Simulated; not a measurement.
# Ba2Zn2F8, r2SCAN: a self-consistent calculation at fixed positions

Program: an electronic-structure code (development build), plane waves with its own PAW datasets. The cell matches entry 2104458 of the Crystallography Open Database, at 0.983 times its volume per atom.

## Input

Lengths are in Å, energies in eV and positions fractional. Keys for the starting density, mixing and convergence are left out.

```yaml
crystal:
  lattice:
    - [4.167811, 0.0, 0.0]
    - [2.083905, -7.223864, 0.0]
    - [0.0, 0.0, -5.804933]
  atoms:
    - { symbol: Ba, position: [0.85239, 0.29522, 0.5391] }
    - { symbol: Ba, position: [0.14761, 0.70478, 0.0391] }
    - { symbol: Zn, position: [0.41293, 0.17414, 0.0] }
    - { symbol: Zn, position: [0.58707, 0.82586, 0.5] }
    - { symbol: F, position: [0.3015, 0.397, 0.7991] }
    - { symbol: F, position: [0.6985, 0.603, 0.2991] }
    - { symbol: F, position: [0.3331, 0.3338, 0.2699] }
    - { symbol: F, position: [0.6669, 0.6662, 0.7699] }
    - { symbol: F, position: [0.4712, 0.0576, 0.6745] }
    - { symbol: F, position: [0.5288, 0.9424, 0.1745] }
    - { symbol: F, position: [0.9228, 0.1544, 0.9868] }
    - { symbol: F, position: [0.0772, 0.8456, 0.4868] }
kpoints:
  mp_grid: { grid: [5, 3, 3], shift: [0.5, 0.0, 0.0] }
magnetization:
  spin_polarized: false
scf:
  occupations: { method: fermi_dirac, width: 0.0324 }
  lower_state_search: "off"
hamiltonian:
  pseudopotentials: { kind: paw }
  xc: r2scan
basis:
  ecutwfc: 500
```

## Result

- Free energy: -25075.9805 eV per cell, -2089.6650 eV per atom (its zero depends on the PAW datasets)
- Energy extrapolated to zero smearing: -25075.9805 eV per cell
- Valence electrons: 100
- k-points at the start of the run: 16
- Spin: not polarised

Electrons near each atom are the smooth valence density's integral over a sphere (radii in Å: Ba 1.40, Zn 1.40, F 0.96). The spheres may overlap, only waves up to 11 Å⁻¹ are summed, and the values aren't ionic charges.

| Atom | Electrons |
|---|---|
| Ba 1 | 7.33 |
| Ba 2 | 7.33 |
| Zn 3 | 11.70 |
| Zn 4 | 11.70 |
| F 5 | 6.77 |
| F 6 | 6.77 |
| F 7 | 6.76 |
| F 8 | 6.76 |
| F 9 | 6.76 |
| F 10 | 6.76 |
| F 11 | 6.74 |
| F 12 | 6.74 |

Long-wave Fourier components of the smooth valence density, as its integral over the cell times exp(-iG·r), in electrons:

| h k l | d, Å | Re | Im |
|---|---|---|---|
| 0 1 0 | 7.224 | 8.29 | 0.00 |
| 0 1 1 | 4.525 | 4.04 | -16.0 |
| 0 1 -1 | 4.525 | -4.04 | -16.0 |
| 1 0 0 | 4.005 | -21.3 | 0.00 |
| 1 1 0 | 4.005 | -21.3 | 0.00 |
| 0 2 0 | 3.612 | -16.4 | 0.00 |
| 1 0 1 | 3.296 | 0.34 | -11.1 |
| 1 0 -1 | 3.296 | -0.34 | -11.1 |
| 1 1 1 | 3.296 | -0.34 | 11.1 |
| 1 1 -1 | 3.296 | 0.34 | 11.1 |
| 1 2 0 | 3.151 | 6.55 | 0.00 |
| 1 -1 0 | 3.151 | 6.55 | 0.00 |
| 0 2 1 | 3.067 | 5.95 | -22.5 |
| 0 2 -1 | 3.067 | -5.95 | -22.5 |

This state isn't known to be the ground state.
